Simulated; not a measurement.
# Ge4N4O2, r2SCAN: a self-consistent calculation at fixed positions

Program: an electronic-structure code (development build), plane waves with its own PAW datasets. The cell matches entry 1001311 of the Crystallography Open Database, at 0.968 times its volume per atom.

## Input

Lengths are in Å, energies in eV and positions fractional. Keys for the starting density, mixing and convergence are left out.

```yaml
crystal:
  lattice:
    - [4.5875032, 2.8329341, 0.0]
    - [4.5875032, -2.8329341, 0.0]
    - [0.0, 0.0, -5.0307211]
  atoms:
    - { symbol: Ge, position: [0.317, 0.031, 0.647] }
    - { symbol: Ge, position: [0.683, 0.969, 0.147] }
    - { symbol: Ge, position: [0.969, 0.683, 0.647] }
    - { symbol: Ge, position: [0.031, 0.317, 0.147] }
    - { symbol: "N", position: [0.343, 0.059, 0.303] }
    - { symbol: "N", position: [0.657, 0.941, 0.803] }
    - { symbol: "N", position: [0.941, 0.657, 0.303] }
    - { symbol: "N", position: [0.059, 0.343, 0.803] }
    - { symbol: O, position: [0.27, 0.73, 0.77] }
    - { symbol: O, position: [0.73, 0.27, 0.27] }
kpoints:
  mp_grid: { grid: [4, 4, 4], shift: [0.5, 0.5, 0.5] }
magnetization:
  spin_polarized: false
scf:
  occupations: { method: fermi_dirac }
  lower_state_search: "off"
hamiltonian:
  pseudopotentials: { kind: paw }
  xc: r2scan
basis:
  ecutwfc: 500
```

## Result

- Free energy: -19888.5021 eV per cell, -1988.8502 eV per atom (its zero depends on the PAW datasets)
- Energy extrapolated to zero smearing: -19888.5021 eV per cell
- Valence electrons: 88
- k-points at the start of the run: 12
- Spin: not polarised

Electrons near each atom are the smooth valence density's integral over a sphere (radii in Å: Ge 1.40, N 1.02, O 0.95). The spheres may overlap, only waves up to 11 Å⁻¹ are summed, and the values aren't ionic charges.

| Atom | Electrons |
|---|---|
| Ge 1 | 14.52 |
| Ge 2 | 14.52 |
| Ge 3 | 14.52 |
| Ge 4 | 14.52 |
| N 5 | 5.28 |
| N 6 | 5.28 |
| N 7 | 5.28 |
| N 8 | 5.28 |
| O 9 | 5.70 |
| O 10 | 5.70 |

Long-wave Fourier components of the smooth valence density, as its integral over the cell times exp(-iG·r), in electrons:

| h k l | d, Å | Re | Im |
|---|---|---|---|
| 0 1 0 | 4.821 | 15.1 | 0.00 |
| 1 0 0 | 4.821 | 15.1 | 0.00 |
| 1 1 0 | 4.588 | -29.6 | 0.00 |
| 0 1 1 | 3.481 | -17.8 | -8.80 |
| 0 1 -1 | 3.481 | 17.8 | -8.80 |
| 1 0 1 | 3.481 | 17.8 | 8.80 |
| 1 0 -1 | 3.481 | -17.8 | 8.80 |
| 1 -1 0 | 2.833 | -19.6 | 0.00 |
| 1 2 0 | 2.691 | -29.6 | 0.00 |
| 2 1 0 | 2.691 | -29.6 | 0.00 |
| 0 0 2 | 2.515 | -26.7 | -23.7 |
| 1 -1 1 | 2.469 | 13.7 | 24.1 |
| 1 -1 -1 | 2.469 | -13.7 | 24.1 |
| 0 2 0 | 2.410 | -1.17 | 0.00 |

This state isn't known to be the ground state.
